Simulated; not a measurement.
# Mn2Ti2O6, PBE +U: a self-consistent calculation at fixed positions

Program: an electronic-structure code (development build), plane waves with its own PAW datasets. The cell matches entry 9007384 of the Crystallography Open Database, at 0.965 times its volume per atom.

## Input

Lengths are in Å, energies in eV and positions fractional. Keys for the starting density, mixing and convergence are left out.

```yaml
crystal:
  lattice:
    - [2.53888112, 1.4658276, 4.70552212]
    - [-2.53888112, 1.4658276, 4.70552212]
    - [0.0, -2.93164532, 4.70552212]
  atoms:
    - { symbol: Mn, position: [0.3602, 0.3602, 0.3602], spin: 4.5 }
    - { symbol: Mn, position: [0.6398, 0.6398, 0.6398], spin: -4.5 }
    - { symbol: Ti, position: [0.1478, 0.1478, 0.1478], spin: 1.0 }
    - { symbol: Ti, position: [0.8522, 0.8522, 0.8522], spin: -1.0 }
    - { symbol: O, position: [0.5626, 0.9518, 0.2134] }
    - { symbol: O, position: [0.2134, 0.5626, 0.9518] }
    - { symbol: O, position: [0.9518, 0.2134, 0.5626] }
    - { symbol: O, position: [0.4374, 0.0482, 0.7866] }
    - { symbol: O, position: [0.7866, 0.4374, 0.0482] }
    - { symbol: O, position: [0.0482, 0.7866, 0.4374] }
kpoints:
  mp_grid: { grid: [4, 4, 4], shift: [0.0, 0.0, 0.0] }
magnetization:
  spin_polarized: true
scf:
  occupations: { method: cold, width: 0.1093 }
hamiltonian:
  pseudopotentials: { kind: paw }
  xc: pbe
  hubbard:
    projectors: all-electron-ortho-atomic
    sites:
      - { species: Mn, l: d, u_eff: 5.55 }
      - { species: Ti, l: d, u_eff: 6.54 }
basis:
  ecutwfc: 420
```

## Result

- Free energy: -16197.5073 eV per cell, -1619.7507 eV per atom (its zero depends on the PAW datasets)
- Energy extrapolated to zero smearing: -16197.5073 eV per cell
- Valence electrons: 90
- k-points at the start of the run: 14
- Spin: collinear
- Total spin moment of the cell: about 0.0 μB

Electrons near each atom are the smooth valence density's integral over a sphere (radii in Å: Mn 1.40, Ti 1.40, O 0.95). The spheres may overlap, only waves up to 11 Å⁻¹ are summed, and the values aren't ionic charges. The spin moments are the program's own, from other spheres that don't overlap.

| Atom | Electrons | Spin moment, μB |
|---|---|---|
| Mn 1 | 14.25 | 4.14 |
| Mn 2 | 14.25 | -4.14 |
| Ti 3 | 12.20 | -0.01 |
| Ti 4 | 12.20 | 0.01 |
| O 5 | 5.83 | 0.00 |
| O 6 | 5.83 | 0.00 |
| O 7 | 5.83 | 0.00 |
| O 8 | 5.83 | 0.00 |
| O 9 | 5.83 | 0.00 |
| O 10 | 5.83 | 0.00 |

Long-wave Fourier components of the smooth valence density, as its integral over the cell times exp(-iG·r), in electrons:

| h k l | d, Å | Re | Im |
|---|---|---|---|
| 0 1 0 | 4.199 | -2.14 | 0.00 |
| 1 0 0 | 4.199 | -2.14 | 0.00 |
| 0 0 1 | 4.199 | -2.14 | 0.00 |
| 1 1 0 | 3.732 | -12.2 | 0.00 |
| 0 1 1 | 3.732 | -12.2 | 0.00 |
| 1 0 1 | 3.732 | -12.2 | 0.00 |
| 1 1 2 | 2.752 | -27.2 | 0.00 |
| 1 2 1 | 2.752 | -27.2 | 0.00 |
| 2 1 1 | 2.752 | -27.2 | 0.00 |
| 0 1 -1 | 2.539 | 19.4 | 0.00 |
| 1 0 -1 | 2.539 | 19.4 | 0.00 |
| 1 -1 0 | 2.539 | 19.4 | 0.00 |
| 1 2 2 | 2.376 | 3.49 | 0.00 |
| 2 1 2 | 2.376 | 3.49 | 0.00 |

This state isn't known to be the ground state.
